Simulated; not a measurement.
# Ba3Ge2Ga2N2, Hartree-Fock: a self-consistent calculation at fixed positions

Program: an electronic-structure code (development build), plane waves with its own PAW datasets. The cell is a crystal's, with a point defect. It was generated, and needn't be a real material.

## Input

Lengths are in Å, energies in eV and positions fractional. Keys for the starting density, mixing and convergence are left out.

```yaml
crystal:
  lattice:
    - [7.504943, -0.038967, 0.12516]
    - [-0.022631, 4.115187, -0.068133]
    - [-2.966537, -0.12644, 9.240881]
  atoms:
    - { symbol: Ba, position: [0.205097, 0.743444, 0.957282] }
    - { symbol: Ba, position: [0.791355, 0.228024, 0.62396] }
    - { symbol: Ba, position: [0.193564, 0.767754, 0.376343] }
    - { symbol: Ge, position: [0.336356, 0.252066, 0.687988] }
    - { symbol: Ge, position: [0.642045, 0.742226, 0.289993] }
    - { symbol: Ga, position: [0.467249, 0.254871, 0.256279] }
    - { symbol: Ga, position: [0.551582, 0.743231, 0.743231] }
    - { symbol: "N", position: [0.183427, 0.24063, 0.172815] }
    - { symbol: "N", position: [0.813786, 0.742115, 0.831828] }
kpoints:
  mp_grid: { grid: [2, 3, 1], shift: [0, 0, 0] }
magnetization:
  spin_polarized: false
scf:
  occupations: { method: fermi_dirac }
hamiltonian:
  pseudopotentials: { kind: paw }
  xc: hf
basis:
  ecutwfc: 420
```

## Result

The hybrid ran on the mesh above. Its free energy and density were then corrected to a 3×5×2 mesh, by adding the change that a PBE run showed between the two meshes.

- Free energy: -34401.9232 eV per cell, -3822.4359 eV per atom (its zero depends on the PAW datasets)
- Valence electrons: 94
- k-points at the start of the run: 4
- Spin: not polarised

Electrons near each atom are the smooth valence density's integral over a sphere (radii in Å: Ba 1.40, Ge 1.40, Ga 1.40, N 1.02). The spheres may overlap, only waves up to 11 Å⁻¹ are summed, and the values aren't ionic charges.

| Atom | Electrons |
|---|---|
| Ba 1 | 7.28 |
| Ba 2 | 7.35 |
| Ba 3 | 7.30 |
| Ge 4 | 12.82 |
| Ge 5 | 12.85 |
| Ga 6 | 12.22 |
| Ga 7 | 12.17 |
| N 8 | 4.67 |
| N 9 | 4.70 |

Long-wave Fourier components of the smooth valence density, as its integral over the cell times exp(-iG·r), in electrons:

| h k l | d, Å | Re | Im |
|---|---|---|---|
| 0 0 1 | 9.286 | -8.50 | 1.64 |
| 1 0 0 | 7.183 | -26.9 | -6.92 |
| 1 0 -1 | 6.699 | 8.76 | -7.28 |
| 1 0 1 | 5.020 | 4.35 | -2.38 |
| 0 0 2 | 4.643 | -40.0 | 0.54 |
| 1 0 -2 | 4.546 | 35.2 | -8.69 |
| 0 1 0 | 4.114 | -0.32 | 4.88 |
| 0 1 -1 | 3.806 | 0.53 | 6.30 |
| 2 0 -1 | 3.734 | 18.3 | 2.49 |
| 0 1 1 | 3.718 | -2.26 | 5.90 |
| 1 -1 0 | 3.600 | 18.6 | -1.35 |
| 2 0 0 | 3.591 | -7.46 | -5.86 |
| 1 1 0 | 3.540 | -15.8 | 0.45 |
| 1 1 -1 | 3.513 | -4.86 | 1.08 |

This state isn't known to be the ground state.
